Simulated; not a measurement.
# Mo4Ni6Bi4, r2SCAN: a self-consistent calculation at fixed positions

Program: an electronic-structure code (development build), plane waves with its own PAW datasets. The cell is a known structure type with other elements put in, at an estimated volume. It was generated, and needn't be a real material.

## Input

Lengths are in Å, energies in eV and positions fractional. Keys for the starting density, mixing and convergence are left out.

```yaml
crystal:
  lattice:
    - [5.378542, 3.923691, 0.0]
    - [5.378542, -3.923691, 0.0]
    - [-0.060427, -3.923691, -5.655299]
  atoms:
    - { symbol: Mo, position: [0.4998, 0.7435, 0.1901] }
    - { symbol: Mo, position: [0.0664, 0.6903, 0.8099] }
    - { symbol: Mo, position: [0.5002, 0.2565, 0.8099] }
    - { symbol: Mo, position: [0.9336, 0.3097, 0.1901] }
    - { symbol: Ni, position: [0.0, 0.0, 0.5] }
    - { symbol: Ni, position: [0.5, 0.5, 0.5] }
    - { symbol: Bi, position: [0.5157, 0.2177, 0.298] }
    - { symbol: Bi, position: [0.4843, 0.7823, 0.702] }
    - { symbol: Ni, position: [0.2276, 0.018, 0.2096] }
    - { symbol: Ni, position: [0.7724, 0.982, 0.7904] }
    - { symbol: Bi, position: [0.994, 0.2509, 0.7431] }
    - { symbol: Bi, position: [0.006, 0.7491, 0.2569] }
    - { symbol: Ni, position: [0.7737, 0.7263, 0.5] }
    - { symbol: Ni, position: [0.2263, 0.2737, 0.5] }
kpoints:
  mp_grid: { grid: [3, 3, 3], shift: [0.5, 0.5, 0.5] }
magnetization:
  spin_polarized: false
scf:
  occupations: { method: fermi_dirac }
  lower_state_search: "off"
hamiltonian:
  pseudopotentials: { kind: paw }
  xc: r2scan
basis:
  ecutwfc: 500
```

## Result

- Free energy: -104570.5941 eV per cell, -7469.3282 eV per atom (its zero depends on the PAW datasets)
- Energy extrapolated to zero smearing: -104570.3380 eV per cell
- Valence electrons: 224
- k-points at the start of the run: 10
- Spin: not polarised

Electrons near each atom are the smooth valence density's integral over a sphere (radii in Å: Mo 1.40, Ni 1.38, Bi 1.40). The spheres may overlap, only waves up to 11 Å⁻¹ are summed, and the values aren't ionic charges.

| Atom | Electrons |
|---|---|
| Mo 1 | 12.86 |
| Mo 2 | 12.86 |
| Mo 3 | 12.86 |
| Mo 4 | 12.86 |
| Ni 5 | 18.37 |
| Ni 6 | 18.37 |
| Bi 7 | 12.97 |
| Bi 8 | 12.97 |
| Ni 9 | 18.30 |
| Ni 10 | 18.30 |
| Bi 11 | 13.03 |
| Bi 12 | 13.03 |
| Ni 13 | 18.36 |
| Ni 14 | 18.36 |

Long-wave Fourier components of the smooth valence density, as its integral over the cell times exp(-iG·r), in electrons:

| h k l | d, Å | Re | Im |
|---|---|---|---|
| 0 0 1 | 5.655 | -49.0 | 0.00 |
| 0 1 0 | 5.545 | 23.2 | 0.00 |
| 1 0 -1 | 5.545 | 23.2 | 0.00 |
| 0 1 1 | 5.515 | 7.65 | 0.00 |
| 1 0 0 | 5.515 | 7.65 | 0.00 |
| 1 1 0 | 5.378 | 1.12 | 0.00 |
| 1 -1 -1 | 3.924 | -24.4 | 0.00 |
| 1 1 -1 | 3.918 | 27.8 | 0.00 |
| 1 1 1 | 3.877 | -24.9 | 0.00 |
| 0 1 -1 | 3.249 | 8.82 | 0.00 |
| 1 0 -2 | 3.249 | 8.82 | 0.00 |
| 0 1 2 | 3.232 | -19.4 | 0.00 |
| 1 0 1 | 3.232 | -19.4 | 0.00 |
| 1 -1 0 | 3.224 | 45.5 | 0.00 |

This state isn't known to be the ground state.
